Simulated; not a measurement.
# Hg2Si2La, r2SCAN: a self-consistent calculation at fixed positions

Program: an electronic-structure code (development build), plane waves with its own PAW datasets. The cell is a known structure type with other elements put in, at an estimated volume. It was generated, and needn't be a real material.

## Input

Lengths are in Å, energies in eV and positions fractional. Keys for the starting density, mixing and convergence are left out.

```yaml
crystal:
  lattice:
    - [0.0, 4.405878, 0.0]
    - [4.405878, 0.0, 0.0]
    - [2.202939, 2.202939, -5.362922]
  atoms:
    - { symbol: Hg, position: [0.75, 0.25, 0.5] }
    - { symbol: Hg, position: [0.25, 0.75, 0.5] }
    - { symbol: Si, position: [0.378, 0.378, 0.244] }
    - { symbol: Si, position: [0.622, 0.622, 0.756] }
    - { symbol: La, position: [0.0, 0.0, 0.0] }
kpoints:
  mp_grid: { grid: [5, 5, 4], shift: [0.5, 0.5, 0.0] }
magnetization:
  spin_polarized: false
scf:
  occupations: { method: fermi_dirac }
  lower_state_search: "off"
hamiltonian:
  pseudopotentials: { kind: paw }
  xc: r2scan
basis:
  ecutwfc: 500
```

## Result

- Free energy: -35199.0959 eV per cell, -7039.8192 eV per atom (its zero depends on the PAW datasets)
- Energy extrapolated to zero smearing: -35199.0606 eV per cell
- Valence electrons: 59
- k-points at the start of the run: 33
- Spin: not polarised

Electrons near each atom are the smooth valence density's integral over a sphere (radii in Å: Hg 1.40, Si 1.40, La 1.40). The spheres may overlap, only waves up to 11 Å⁻¹ are summed, and the values aren't ionic charges.

| Atom | Electrons |
|---|---|
| Hg 1 | 18.90 |
| Hg 2 | 18.90 |
| Si 3 | 3.43 |
| Si 4 | 3.43 |
| La 5 | 8.17 |

Long-wave Fourier components of the smooth valence density, as its integral over the cell times exp(-iG·r), in electrons:

| h k l | d, Å | Re | Im |
|---|---|---|---|
| 0 0 1 | 5.363 | -26.2 | 0.00 |
| 0 1 0 | 4.075 | 3.07 | 0.00 |
| 0 1 1 | 4.075 | 3.07 | 0.00 |
| 1 0 0 | 4.075 | 3.07 | 0.00 |
| 1 0 1 | 4.075 | 3.07 | 0.00 |
| 1 1 1 | 3.115 | -19.3 | 0.00 |
| 1 -1 0 | 3.115 | -19.3 | 0.00 |
| 0 1 2 | 2.776 | 4.50 | 0.00 |
| 0 1 -1 | 2.776 | 4.50 | 0.00 |
| 1 0 2 | 2.776 | 4.50 | 0.00 |
| 1 0 -1 | 2.776 | 4.50 | 0.00 |
| 1 1 0 | 2.694 | 25.9 | 0.00 |
| 1 1 2 | 2.694 | 25.9 | 0.00 |
| 1 -1 1 | 2.694 | 25.9 | 0.00 |

This state isn't known to be the ground state.
